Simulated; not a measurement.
# Al3H2Er2, PBE: a self-consistent calculation at fixed positions

Program: an electronic-structure code (development build), plane waves with its own PAW datasets. The cell is a known structure type with other elements put in, then strained and with its atoms displaced. It was generated, and needn't be a real material.

## Input

Lengths are in Å, energies in eV and positions fractional. Keys for the starting density, mixing and convergence are left out.

```yaml
crystal:
  lattice:
    - [-0.036993, 3.767364, 0.051825]
    - [4.705965, -1.930309, 0.04047]
    - [1.087224, -0.094806, -6.041781]
  atoms:
    - { symbol: Al, position: [0.98442, 0.97649, 0.988487] }
    - { symbol: Al, position: [0.30741, 0.60337, 0.874519] }
    - { symbol: Al, position: [0.704761, 0.385872, 0.147378] }
    - { symbol: H, position: [0.084922, 0.186587, 0.344303] }
    - { symbol: H, position: [0.891966, 0.83822, 0.643099] }
    - { symbol: Er, position: [0.659857, 0.22485, 0.699075] }
    - { symbol: Er, position: [0.395873, 0.759524, 0.325509] }
kpoints:
  mp_grid: { grid: [5, 4, 3], shift: [0.5, 0.0, 0.5] }
magnetization:
  spin_polarized: false
scf:
  occupations: { method: fermi_dirac }
  lower_state_search: "off"
hamiltonian:
  pseudopotentials: { kind: paw }
  xc: pbe
basis:
  ecutwfc: 420
```

## Result

- Free energy: -25815.9683 eV per cell, -3687.9955 eV per atom (its zero depends on the PAW datasets)
- Energy extrapolated to zero smearing: -25815.4547 eV per cell
- Valence electrons: 55
- k-points at the start of the run: 31
- Spin: not polarised

Electrons near each atom are the smooth valence density's integral over a sphere (radii in Å: Al 1.40, H 0.66, Er 1.40). The spheres may overlap, only waves up to 11 Å⁻¹ are summed, and the values aren't ionic charges.

| Atom | Electrons |
|---|---|
| Al 1 | 2.32 |
| Al 2 | 2.33 |
| Al 3 | 2.27 |
| H 4 | 0.55 |
| H 5 | 0.56 |
| Er 6 | 20.21 |
| Er 7 | 20.14 |

Long-wave Fourier components of the smooth valence density, as its integral over the cell times exp(-iG·r), in electrons:

| h k l | d, Å | Re | Im |
|---|---|---|---|
| 0 0 1 | 6.055 | -11.2 | 1.10 |
| 0 1 0 | 4.625 | 3.78 | 0.27 |
| 0 1 1 | 4.003 | 27.1 | -0.40 |
| 1 -1 0 | 3.506 | -23.5 | 5.98 |
| 1 0 0 | 3.470 | -19.6 | 3.96 |
| 0 1 -1 | 3.417 | -28.6 | -3.86 |
| 1 -1 -1 | 3.156 | -6.93 | 0.83 |
| 1 0 1 | 3.058 | -12.1 | 3.00 |
| 0 0 2 | 3.027 | -20.3 | 3.26 |
| 1 0 -1 | 2.966 | 26.4 | -2.67 |
| 1 -1 1 | 2.925 | 22.6 | -7.17 |
| 0 1 2 | 2.746 | -20.4 | 2.40 |
| 1 -2 0 | 2.403 | 12.0 | -3.31 |
| 1 -1 -2 | 2.398 | 24.5 | -1.67 |

This state isn't known to be the ground state.
